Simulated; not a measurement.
# Be4C2, r2SCAN: a self-consistent calculation at fixed positions

Program: an electronic-structure code (development build), plane waves with its own PAW datasets. The cell is strained, with displaced atoms. It was generated, and needn't be a real material.

## Input

Lengths are in Å, energies in eV and positions fractional. Keys for the starting density, mixing and convergence are left out.

```yaml
crystal:
  lattice:
    - [-4.355286, 2.095973, 2.098706]
    - [2.194027, 0.009868, 2.121606]
    - [2.220122, 2.197157, -0.016226]
  atoms:
    - { symbol: Be, position: [0.133562, 0.401299, 0.373968] }
    - { symbol: Be, position: [0.622244, 0.896827, 0.852509] }
    - { symbol: Be, position: [0.374382, 0.124047, 0.106799] }
    - { symbol: Be, position: [0.862452, 0.61318, 0.650076] }
    - { symbol: C, position: [0.997538, 0.011365, 0.990637] }
    - { symbol: C, position: [0.511165, 0.532413, 0.486669] }
kpoints:
  mp_grid: { grid: [4, 7, 7], shift: [0.0, 0.5, 0.0] }
magnetization:
  spin_polarized: false
scf:
  occupations: { method: fermi_dirac, width: 0.0609 }
  lower_state_search: "off"
hamiltonian:
  pseudopotentials: { kind: paw }
  xc: r2scan
basis:
  ecutwfc: 500
```

## Result

- Free energy: -878.1414 eV per cell, -146.3569 eV per atom (its zero depends on the PAW datasets)
- Energy extrapolated to zero smearing: -878.1414 eV per cell
- Valence electrons: 16
- k-points at the start of the run: 99
- Spin: not polarised

Electrons near each atom are the smooth valence density's integral over a sphere (radii in Å: Be 1.31, C 1.06). The spheres may overlap, only waves up to 11 Å⁻¹ are summed, and the values aren't ionic charges.

| Atom | Electrons |
|---|---|
| Be 1 | 3.09 |
| Be 2 | 3.27 |
| Be 3 | 3.14 |
| Be 4 | 3.30 |
| C 5 | 4.19 |
| C 6 | 4.27 |

Long-wave Fourier components of the smooth valence density, as the integral over the cell of the density times exp(-iG·r), in electrons:

| h k l | d, Å | Re | Im |
|---|---|---|---|
| 1 0 0 | 4.916 | -0.10 | 0.30 |
| 1 -1 -1 | 2.648 | -0.06 | -0.18 |
| 0 0 1 | 2.643 | 0.03 | 0.10 |
| 0 1 0 | 2.576 | 0.01 | 0.28 |
| 1 0 -1 | 2.527 | 4.26 | -0.41 |
| 0 1 1 | 2.502 | 4.13 | -0.28 |
| 1 -1 0 | 2.488 | 3.89 | 0.44 |
| 2 0 0 | 2.458 | 3.81 | -0.23 |
| 2 -1 -1 | 2.192 | 2.41 | -0.02 |
| 1 0 1 | 2.169 | 2.37 | 0.11 |
| 1 1 0 | 2.120 | 2.24 | -0.48 |
| 2 0 -1 | 1.990 | 0.05 | 0.30 |
| 2 -1 0 | 1.980 | -0.02 | 0.04 |
| 1 1 1 | 1.962 | -0.01 | 0.22 |

This state isn't known to be the ground state.
